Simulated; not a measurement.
# Re4Co4B4, r2SCAN: a self-consistent calculation at fixed positions

Program: an electronic-structure code (development build), plane waves with its own PAW datasets. The cell is strained, with displaced atoms. It was generated, and needn't be a real material.

## Input

Lengths are in Å, energies in eV and positions fractional. Keys for the starting density, mixing and convergence are left out.

```yaml
crystal:
  lattice:
    - [5.774996, -0.000573, 0.001368]
    - [-0.000327, 3.289159, -0.001006]
    - [0.001588, -0.002048, 6.701699]
  atoms:
    - { symbol: Re, position: [0.995112, 0.255159, 0.163833] }
    - { symbol: Re, position: [0.479141, 0.769054, 0.66324] }
    - { symbol: Re, position: [0.522265, 0.266143, 0.327447] }
    - { symbol: Re, position: [0.981723, 0.76516, 0.830326] }
    - { symbol: Co, position: [0.128924, 0.284153, 0.546938] }
    - { symbol: Co, position: [0.36788, 0.710554, 0.065269] }
    - { symbol: Co, position: [0.627276, 0.236553, 0.949495] }
    - { symbol: Co, position: [0.845078, 0.751608, 0.41985] }
    - { symbol: B, position: [0.757557, 0.24265, 0.601194] }
    - { symbol: B, position: [0.729989, 0.702779, 0.127714] }
    - { symbol: B, position: [0.263217, 0.278205, 0.865128] }
    - { symbol: B, position: [0.257532, 0.741019, 0.374773] }
kpoints:
  mp_grid: { grid: [3, 6, 3], shift: [0.0, 0.5, 0.5] }
magnetization:
  spin_polarized: false
scf:
  occupations: { method: fermi_dirac, width: 0.0745 }
  lower_state_search: "off"
hamiltonian:
  pseudopotentials: { kind: paw }
  xc: r2scan
basis:
  ecutwfc: 500
```

## Result

- Free energy: -64676.2403 eV per cell, -5389.6867 eV per atom (its zero depends on the PAW datasets)
- Energy extrapolated to zero smearing: -64676.1531 eV per cell
- Valence electrons: 140
- k-points at the start of the run: 27
- Spin: not polarised

Electrons near each atom are the smooth valence density's integral over a sphere (radii in Å: Re 1.40, Co 1.39, B 1.15). The spheres may overlap, only waves up to 11 Å⁻¹ are summed, and the values aren't ionic charges.

| Atom | Electrons |
|---|---|
| Re 1 | 13.84 |
| Re 2 | 13.76 |
| Re 3 | 14.03 |
| Re 4 | 13.67 |
| Co 5 | 17.38 |
| Co 6 | 17.49 |
| Co 7 | 17.48 |
| Co 8 | 17.63 |
| B 9 | 3.04 |
| B 10 | 3.27 |
| B 11 | 3.00 |
| B 12 | 3.08 |

Long-wave Fourier components of the smooth valence density, as its integral over the cell times exp(-iG·r), in electrons:

| h k l | d, Å | Re | Im |
|---|---|---|---|
| 0 0 1 | 6.702 | 0.33 | -4.79 |
| 1 0 0 | 5.775 | -2.23 | 3.20 |
| 1 0 1 | 4.376 | -10.5 | 0.66 |
| 1 0 -1 | 4.374 | -17.5 | -0.06 |
| 0 0 2 | 3.351 | 19.8 | 1.17 |
| 0 1 0 | 3.289 | -4.90 | -0.14 |
| 0 1 -1 | 2.953 | 6.20 | -3.93 |
| 0 1 1 | 2.952 | -5.59 | 2.92 |
| 1 0 2 | 2.899 | -24.6 | 0.93 |
| 1 0 -2 | 2.898 | 21.3 | -3.54 |
| 2 0 0 | 2.888 | 19.0 | 1.39 |
| 1 -1 0 | 2.858 | -0.26 | 5.94 |
| 1 1 0 | 2.858 | 0.25 | 3.73 |
| 2 0 1 | 2.652 | 16.1 | 4.14 |

This state isn't known to be the ground state.
